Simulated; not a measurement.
# O6V2Cu2Al4Eu2, PBE: a self-consistent calculation at fixed positions

Program: an electronic-structure code (development build), plane waves with its own PAW datasets. The cell is a stack of two films. It was generated, and needn't be a real material.

## Input

Lengths are in Å, energies in eV and positions fractional. Keys for the starting density, mixing and convergence are left out.

```yaml
crystal:
  lattice:
    - [5.336908, -0.010432, 0.046519]
    - [2.605002, 4.84307, 0.044473]
    - [0.114987, 0.058407, 13.115679]
  atoms:
    - { symbol: O, position: [0.678455, 0.496954, 0.146901] }
    - { symbol: O, position: [0.074428, 0.728044, 0.426292] }
    - { symbol: V, position: [0.59764, 0.170468, 0.109636] }
    - { symbol: V, position: [0.007107, 0.402824, 0.398634] }
    - { symbol: O, position: [0.569855, 0.932626, 0.030056] }
    - { symbol: O, position: [0.969778, 0.170853, 0.311743] }
    - { symbol: O, position: [0.45108, 0.073956, 0.212533] }
    - { symbol: O, position: [0.852249, 0.319442, 0.500297] }
    - { symbol: Cu, position: [0.311475, 0.790808, 0.257719] }
    - { symbol: Cu, position: [0.715787, 0.013832, 0.544158] }
    - { symbol: Al, position: [0.037515, 0.66045, 0.683109] }
    - { symbol: Al, position: [0.549651, 0.648484, 0.681533] }
    - { symbol: Al, position: [0.206512, 0.813784, 0.8791] }
    - { symbol: Al, position: [0.050116, 0.144503, 0.689467] }
    - { symbol: Eu, position: [0.537418, 0.152377, 0.832207] }
    - { symbol: Eu, position: [0.876621, 0.487883, 0.924458] }
kpoints:
  mp_grid: { grid: [4, 4, 2], shift: [0.0, 0.0, 0.5] }
magnetization:
  spin_polarized: false
scf:
  occupations: { method: fermi_dirac }
  lower_state_search: "off"
hamiltonian:
  pseudopotentials: { kind: paw }
  xc: pbe
basis:
  ecutwfc: 420
```

## Result

- Free energy: -42143.2299 eV per cell, -2633.9519 eV per atom (its zero depends on the PAW datasets)
- Energy extrapolated to zero smearing: -42142.3198 eV per cell
- Valence electrons: 146
- k-points at the start of the run: 16
- Spin: not polarised

Electrons near each atom are the smooth valence density's integral over a sphere (radii in Å: O 0.95, V 1.40, Cu 1.40, Al 1.40, Eu 1.40). The spheres may overlap, only waves up to 11 Å⁻¹ are summed, and the values aren't ionic charges.

| Atom | Electrons |
|---|---|
| O 1 | 5.40 |
| O 2 | 5.42 |
| V 3 | 12.97 |
| V 4 | 12.90 |
| O 5 | 5.59 |
| O 6 | 5.52 |
| O 7 | 5.56 |
| O 8 | 5.60 |
| Cu 9 | 18.02 |
| Cu 10 | 18.08 |
| Al 11 | 2.03 |
| Al 12 | 1.94 |
| Al 13 | 1.94 |
| Al 14 | 1.93 |
| Eu 15 | 14.79 |
| Eu 16 | 14.72 |

Long-wave Fourier components of the smooth valence density, as its integral over the cell times exp(-iG·r), in electrons:

| h k l | d, Å | Re | Im |
|---|---|---|---|
| 0 0 1 | 13.114 | -0.67 | -17.6 |
| 0 0 2 | 6.557 | 3.28 | 12.4 |
| 0 1 0 | 4.848 | 15.8 | -13.7 |
| 1 0 0 | 4.705 | -8.54 | 25.1 |
| 1 1 0 | 4.645 | -7.93 | 4.41 |
| 0 1 1 | 4.561 | 2.66 | -4.62 |
| 0 1 -1 | 4.534 | -18.7 | -3.05 |
| 1 0 1 | 4.444 | -44.9 | 0.90 |
| 1 0 -1 | 4.413 | -6.89 | 0.45 |
| 1 1 1 | 4.406 | -30.4 | -22.1 |
| 0 0 3 | 4.371 | -23.5 | 17.9 |
| 1 1 -1 | 4.352 | 10.3 | 9.13 |
| 0 1 2 | 3.915 | -2.29 | -30.6 |
| 0 1 -2 | 3.882 | -6.62 | 10.4 |

This state isn't known to be the ground state.
